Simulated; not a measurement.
# Ir2Ga4, a composed functional: a self-consistent calculation at fixed positions

Program: an electronic-structure code (development build), plane waves with its own PAW datasets. The cell is a known structure type with other elements put in, then strained and with its atoms displaced. It was generated, and needn't be a real material.

## Input

Lengths are in Å, energies in eV and positions fractional. Keys for the starting density, mixing and convergence are left out.

```yaml
crystal:
  lattice:
    - [0.022297, 5.085682, 0.110778]
    - [-0.137136, -2.440629, 4.422307]
    - [4.047637, 2.562226, -0.063325]
  atoms:
    - { symbol: Ir, position: [0.000889, 0.008591, 0.005763] }
    - { symbol: Ir, position: [0.25899, 0.505391, 0.491298] }
    - { symbol: Ga, position: [0.672546, 0.004751, 0.669735] }
    - { symbol: Ga, position: [0.335656, 0.995587, 0.346208] }
    - { symbol: Ga, position: [0.56924, 0.498535, 0.846271] }
    - { symbol: Ga, position: [0.906985, 0.49095, 0.16523] }
kpoints:
  mp_grid: { grid: [5, 4, 5], shift: [0.5, 0.0, 0.0] }
magnetization:
  spin_polarized: false
scf:
  occupations: { method: fermi_dirac, width: 0.0626 }
  lower_state_search: "off"
hamiltonian:
  pseudopotentials: { kind: paw }
  xc: { exchange: b88, correlation: lda }
basis:
  ecutwfc: 420
```

## Result

- Free energy: -39437.9946 eV per cell, -6572.9991 eV per atom (its zero depends on the PAW datasets)
- Energy extrapolated to zero smearing: -39437.9718 eV per cell
- Valence electrons: 86
- k-points at the start of the run: 51
- Spin: not polarised

Electrons near each atom are the smooth valence density's integral over a sphere (radii in Å: Ir 1.40, Ga 1.40). The spheres may overlap, only waves up to 11 Å⁻¹ are summed, and the values aren't ionic charges.

| Atom | Electrons |
|---|---|
| Ir 1 | 16.02 |
| Ir 2 | 16.02 |
| Ga 3 | 12.21 |
| Ga 4 | 12.24 |
| Ga 5 | 12.24 |
| Ga 6 | 12.23 |

Long-wave Fourier components of the smooth valence density, as its integral over the cell times exp(-iG·r), in electrons:

| h k l | d, Å | Re | Im |
|---|---|---|---|
| 0 1 0 | 4.469 | 0.00 | -1.01 |
| 0 0 1 | 4.031 | 0.27 | -1.01 |
| 1 0 0 | 3.966 | 0.84 | -2.17 |
| 1 0 1 | 3.901 | 2.82 | 2.87 |
| 1 -1 1 | 3.879 | 3.28 | -1.30 |
| 1 -1 0 | 3.759 | 2.28 | 3.44 |
| 0 1 -1 | 3.083 | 0.84 | -2.28 |
| 0 1 1 | 2.911 | 0.50 | -0.19 |
| 2 -1 1 | 2.541 | -0.04 | -2.66 |
| 1 1 0 | 2.527 | 2.26 | -0.39 |
| 1 1 1 | 2.461 | -1.07 | -0.82 |
| 1 -2 1 | 2.444 | 0.19 | 0.65 |
| 1 -2 0 | 2.370 | -0.97 | 0.46 |
| 1 0 -1 | 2.328 | 22.0 | 23.3 |

This state isn't known to be the ground state.
